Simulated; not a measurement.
# NiNaO2, PBE with spin-orbit coupling: a self-consistent calculation at fixed positions

Program: an electronic-structure code (development build), plane waves with its own PAW datasets. The cell is a known structure type with other elements put in, then strained and with its atoms displaced. It was generated, and needn't be a real material.

## Input

Lengths are in Å, energies in eV and positions fractional. Keys for the starting density, mixing and convergence are left out.

```yaml
crystal:
  lattice:
    - [1.477556, 2.573371, -0.008135]
    - [-1.513227, 2.593966, -0.018011]
    - [0.029878, -1.749936, 5.378522]
  atoms:
    - { symbol: Ni, position: [0.479, 0.500873, 0.489744], spin: 2, spin_axis: [-0.28889, 0.95601, 0.0509] }
    - { symbol: Na, position: [0.024164, 0.003403, 0.008801] }
    - { symbol: O, position: [0.236623, 0.220202, 0.716809] }
    - { symbol: O, position: [0.761694, 0.810203, 0.3052] }
kpoints:
  mp_grid: { grid: [7, 7, 4], shift: [0.5, 0.0, 0.0] }
magnetization:
  noncollinear: true
  spin_orbit: true
scf:
  occupations: { method: cold, width: 0.0115 }
hamiltonian:
  pseudopotentials: { kind: paw_fr }
  xc: pbe
basis:
  ecutwfc: 420
```

## Result

- Free energy: -8460.5426 eV per cell, -2115.1356 eV per atom (its zero depends on the PAW datasets)
- Energy extrapolated to zero smearing: -8460.5426 eV per cell
- Valence electrons: 39
- k-points at the start of the run: 196
- Spin: spinor wavefunctions
- Total spin moment of the cell: about (-0.6, 0.5, -0.6) μB

Electrons near each atom are the smooth valence density's integral over a sphere (radii in Å: Ni 1.38, Na 1.40, O 0.95). The spheres may overlap, only waves up to 11 Å⁻¹ are summed, and the values aren't ionic charges. The spin moments are the program's own, under a smooth weight round each atom that overlaps its neighbours', so an atom can show some of a neighbour's spin and they needn't add up to the total.

| Atom | Electrons | Spin moment (x, y, z), μB |
|---|---|---|
| Ni 1 | 17.90 | -0.48, 0.37, -0.51 |
| Na 2 | 8.56 | -0.01, 0.01, -0.01 |
| O 3 | 5.56 | -0.07, 0.06, -0.08 |
| O 4 | 5.64 | -0.10, 0.08, -0.11 |

Long-wave Fourier components of the smooth valence density, as its integral over the cell times exp(-iG·r), in electrons:

| h k l | d, Å | Re | Im |
|---|---|---|---|
| 0 0 1 | 5.370 | -11.2 | -1.24 |
| 0 0 2 | 2.685 | 11.9 | 1.91 |
| 0 1 0 | 2.566 | -3.99 | -0.26 |
| 1 1 -1 | 2.555 | -6.84 | -1.49 |
| 1 0 0 | 2.541 | -5.50 | -2.54 |
| 0 1 -1 | 2.485 | 10.6 | -0.44 |
| 1 1 0 | 2.453 | 10.9 | 1.13 |
| 1 0 -1 | 2.450 | 10.7 | -0.33 |
| 1 1 -2 | 2.184 | 23.4 | -0.07 |
| 0 1 1 | 2.176 | 22.4 | -0.70 |
| 1 0 1 | 2.169 | 22.7 | 0.62 |
| 0 1 -2 | 2.036 | -3.54 | 1.96 |
| 1 0 -2 | 2.010 | -2.47 | 0.12 |
| 1 1 1 | 2.006 | -1.59 | -3.77 |

This state isn't known to be the ground state.
